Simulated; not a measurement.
# N7Be4Te, r2SCAN with spin-orbit coupling: a self-consistent calculation at fixed positions

Program: an electronic-structure code (development build), plane waves with its own PAW datasets. The cell is a known structure type with other elements put in, at an estimated volume. It was generated, and needn't be a real material.

## Input

Lengths are in Å, energies in eV and positions fractional. Keys for the starting density, mixing and convergence are left out.

```yaml
crystal:
  lattice:
    - [0.0, 3.824126, 3.824126]
    - [3.824126, 0.0, 3.824126]
    - [3.824126, 3.824126, 0.0]
  atoms:
    - { symbol: "N", position: [0.75, 0.75, 0.75] }
    - { symbol: "N", position: [0.7468, 0.2532, 0.2532] }
    - { symbol: "N", position: [0.7468, 0.2532, 0.7468] }
    - { symbol: "N", position: [0.2532, 0.7468, 0.7468] }
    - { symbol: "N", position: [0.2532, 0.7468, 0.2532] }
    - { symbol: "N", position: [0.7468, 0.7468, 0.2532] }
    - { symbol: "N", position: [0.2532, 0.2532, 0.7468] }
    - { symbol: Be, position: [0.627, 0.627, 0.627] }
    - { symbol: Be, position: [0.119, 0.627, 0.627] }
    - { symbol: Be, position: [0.627, 0.627, 0.119] }
    - { symbol: Be, position: [0.627, 0.119, 0.627] }
    - { symbol: Te, position: [0.0, 0.0, 0.0] }
kpoints:
  mp_grid: { grid: [4, 4, 4], shift: [0.0, 0.0, 0.0] }
magnetization:
  noncollinear: true
  spin_orbit: true
scf:
  occupations: { method: fermi_dirac }
hamiltonian:
  pseudopotentials: { kind: paw_fr }
  xc: r2scan
total_charge: 2
basis:
  ecutwfc: 500
```

## Result

- Free energy: -10055.4033 eV per cell, -837.9503 eV per atom (its zero depends on the PAW datasets)
- Energy extrapolated to zero smearing: -10055.2617 eV per cell
- Valence electrons: 57
- k-points at the start of the run: 8
- Spin: spinor wavefunctions, with every site's spin moment under 0.01 μB

Electrons near each atom are the smooth valence density's integral over a sphere (radii in Å: N 1.02, Be 1.31, Te 1.40). The spheres may overlap, only waves up to 11 Å⁻¹ are summed, and the values aren't ionic charges.

| Atom | Electrons |
|---|---|
| N 1 | 4.97 |
| N 2 | 4.79 |
| N 3 | 4.79 |
| N 4 | 4.79 |
| N 5 | 4.79 |
| N 6 | 4.79 |
| N 7 | 4.79 |
| Be 8 | 4.20 |
| Be 9 | 4.20 |
| Be 10 | 4.20 |
| Be 11 | 4.20 |
| Te 12 | 15.35 |

Long-wave Fourier components of the smooth valence density, as its integral over the cell times exp(-iG·r), in electrons:

| h k l | d, Å | Re | Im |
|---|---|---|---|
| 0 1 0 | 4.416 | 9.80 | 5.82 |
| 1 0 0 | 4.416 | 9.80 | 5.82 |
| 1 1 1 | 4.416 | 9.80 | -5.82 |
| 0 0 1 | 4.416 | 9.80 | 5.82 |
| 0 1 1 | 3.824 | 14.5 | 0.00 |
| 1 0 1 | 3.824 | 14.5 | 0.00 |
| 1 1 0 | 3.824 | 14.5 | 0.00 |
| 1 1 2 | 2.704 | 5.52 | 0.00 |
| 1 2 1 | 2.704 | 5.52 | 0.00 |
| 1 -1 0 | 2.704 | 5.52 | 0.00 |
| 2 1 1 | 2.704 | 5.52 | 0.00 |
| 0 1 -1 | 2.704 | 5.52 | 0.00 |
| 1 0 -1 | 2.704 | 5.52 | 0.00 |
| 0 2 1 | 2.306 | 7.68 | -2.07 |

A later search on this cell and these settings reached a state 108 meV per atom lower, so the state above isn't the ground state.
